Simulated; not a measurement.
# YbS2Na, a composed functional: a self-consistent calculation at fixed positions

Program: an electronic-structure code (development build), plane waves with its own PAW datasets. The cell is strained, with displaced atoms. It was generated, and needn't be a real material.

## Input

Lengths are in Å, energies in eV and positions fractional. Keys for the starting density, mixing and convergence are left out.

```yaml
crystal:
  lattice:
    - [3.907176, 0.1155, -0.119021]
    - [-1.853562, 3.207759, -0.046503]
    - [-2.120954, 0.824325, 6.904687]
  atoms:
    - { symbol: Yb, position: [0.9641, 0.995496, 0.990669] }
    - { symbol: S, position: [0.270384, 0.759161, 0.777256] }
    - { symbol: S, position: [0.730861, 0.272654, 0.229503] }
    - { symbol: Na, position: [0.485711, 0.469734, 0.496313] }
kpoints:
  mp_grid: { grid: [3, 3, 2], shift: [0, 0, 0] }
magnetization:
  spin_polarized: false
scf:
  occupations: { method: methfessel_paxton, width: 0.0357 }
hamiltonian:
  pseudopotentials: { kind: paw }
  xc: { exchange: pbe, correlation: pbe, exx: { coeff: 0.193 } }
basis:
  ecutwfc: 420
```

## Result

The hybrid ran on the mesh above. Its free energy and density were then corrected to a 5×6×3 mesh, by adding the change that a PBE run showed between the two meshes.

- Free energy: -17089.8450 eV per cell, -4272.4612 eV per atom (its zero depends on the PAW datasets)
- Valence electrons: 45
- k-points at the start of the run: 10
- Spin: not polarised

Electrons near each atom are the smooth valence density's integral over a sphere (radii in Å: Yb 1.40, S 1.32, Na 1.40). The spheres may overlap, only waves up to 11 Å⁻¹ are summed, and the values aren't ionic charges.

| Atom | Electrons |
|---|---|
| Yb 1 | 22.12 |
| S 2 | 5.42 |
| S 3 | 5.33 |
| Na 4 | 8.27 |

Long-wave Fourier components of the smooth valence density, as its integral over the cell times exp(-iG·r), in electrons:

| h k l | d, Å | Re | Im |
|---|---|---|---|
| 0 0 1 | 6.862 | 15.1 | 1.05 |
| 0 0 2 | 3.431 | 18.2 | 2.67 |
| 1 0 0 | 3.342 | 9.25 | 3.26 |
| 1 0 -1 | 3.339 | 17.7 | 3.26 |
| 0 1 0 | 3.247 | 10.2 | -0.77 |
| 1 -1 -1 | 3.231 | 10.2 | 3.25 |
| 1 -1 0 | 3.095 | 17.6 | 2.07 |
| 0 1 1 | 3.053 | 17.7 | 3.55 |
| 0 1 -1 | 2.829 | 27.0 | 0.23 |
| 1 -1 -2 | 2.778 | 26.6 | 0.95 |
| 1 0 1 | 2.754 | 25.6 | 4.96 |
| 1 0 -2 | 2.749 | 8.24 | 1.41 |
| 1 -1 1 | 2.535 | 6.88 | 4.11 |
| 0 1 2 | 2.483 | 7.46 | 0.80 |

This state isn't known to be the ground state.
